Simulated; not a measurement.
# O8Cu2Cr4, PBE +U: a self-consistent calculation at fixed positions

Program: an electronic-structure code (development build), plane waves with its own PAW datasets. The cell matches entry 2310653 of the Crystallography Open Database, at 0.964 times its volume per atom.

## Input

Lengths are in Å, energies in eV and positions fractional. Keys for the starting density, mixing and convergence are left out.

```yaml
crystal:
  lattice:
    - [-2.98314448, 2.98314448, 3.84252716]
    - [2.98314448, -2.98314448, 3.84252716]
    - [2.98314448, 2.98314448, -3.84252716]
  atoms:
    - { symbol: O, position: [0.148, 0.4, 0.308] }
    - { symbol: O, position: [0.6, 0.908, 0.748] }
    - { symbol: O, position: [0.092, 0.84, 0.692] }
    - { symbol: O, position: [0.16, 0.852, 0.252] }
    - { symbol: O, position: [0.602, 0.41, 0.752] }
    - { symbol: O, position: [0.15, 0.398, 0.808] }
    - { symbol: O, position: [0.658, 0.85, 0.248] }
    - { symbol: O, position: [0.59, 0.342, 0.192] }
    - { symbol: Cu, position: [0.0, 0.0, 0.0], spin: 0.7 }
    - { symbol: Cu, position: [0.75, 0.25, 0.5], spin: 0.7 }
    - { symbol: Cr, position: [0.375, 0.65, 0.775], spin: 2.1 }
    - { symbol: Cr, position: [0.35, 0.125, 0.725], spin: 2.1 }
    - { symbol: Cr, position: [0.875, 0.6, 0.225], spin: 2.1 }
    - { symbol: Cr, position: [0.4, 0.625, 0.275], spin: 2.1 }
  symmetry: { detect: false, time_reversal: true }
kpoints:
  mp_grid: { grid: [4, 4, 4], shift: [0.5, 0.5, 0.5] }
magnetization:
  spin_polarized: true
scf:
  occupations: { method: fermi_dirac }
hamiltonian:
  pseudopotentials: { kind: paw }
  xc: pbe
  hubbard:
    projectors: all-electron-ortho-atomic
    sites:
      - { species: Cr, l: d, u_eff: 2.0 }
      - { species: Cu, l: d, u_eff: 5.54 }
      - { species: O, l: p, u_eff: 3.84 }
basis:
  ecutwfc: 420
```

## Result

- Free energy: -31283.3644 eV per cell, -2234.5260 eV per atom (its zero depends on the PAW datasets)
- Energy extrapolated to zero smearing: -31283.3623 eV per cell
- Valence electrons: 142
- k-points at the start of the run: 32
- Spin: collinear
- Total spin moment of the cell: about 0.0 μB

Electrons near each atom are the smooth valence density's integral over a sphere (radii in Å: O 0.95, Cu 1.40, Cr 1.40). The spheres may overlap, only waves up to 11 Å⁻¹ are summed, and the values aren't ionic charges. The spin moments are the program's own, from other spheres that don't overlap.

| Atom | Electrons | Spin moment, μB |
|---|---|---|
| O 1 | 5.83 | -0.05 |
| O 2 | 5.84 | -0.03 |
| O 3 | 5.83 | -0.05 |
| O 4 | 5.84 | -0.03 |
| O 5 | 5.84 | 0.03 |
| O 6 | 5.83 | 0.05 |
| O 7 | 5.84 | 0.03 |
| O 8 | 5.83 | 0.05 |
| Cu 9 | 19.08 | -0.71 |
| Cu 10 | 19.08 | 0.71 |
| Cr 11 | 14.11 | 2.39 |
| Cr 12 | 14.11 | -2.39 |
| Cr 13 | 14.11 | 2.39 |
| Cr 14 | 14.11 | -2.39 |

Long-wave Fourier components of the smooth valence density, as its integral over the cell times exp(-iG·r), in electrons:

| h k l | d, Å | Re | Im |
|---|---|---|---|
| 0 1 0 | 4.713 | -1.72 | 1.73 |
| 0 1 -1 | 4.713 | -1.73 | -1.72 |
| 1 0 0 | 4.713 | -1.73 | -1.72 |
| 1 0 -1 | 4.713 | -1.72 | 1.73 |
| 1 -1 1 | 2.983 | 28.0 | 0.00 |
| 1 -1 -1 | 2.983 | 28.0 | 0.00 |
| 0 2 -1 | 2.841 | 27.6 | -0.48 |
| 1 1 0 | 2.841 | 27.6 | 0.49 |
| 1 1 -2 | 2.841 | 27.6 | 0.49 |
| 2 0 -1 | 2.841 | 27.6 | -0.48 |
| 2 -1 0 | 2.521 | 19.6 | -25.1 |
| 0 1 1 | 2.521 | 19.6 | 25.1 |
| 0 1 -2 | 2.521 | 25.1 | -19.6 |
| 1 0 1 | 2.521 | 25.1 | -19.6 |

This state isn't known to be the ground state.
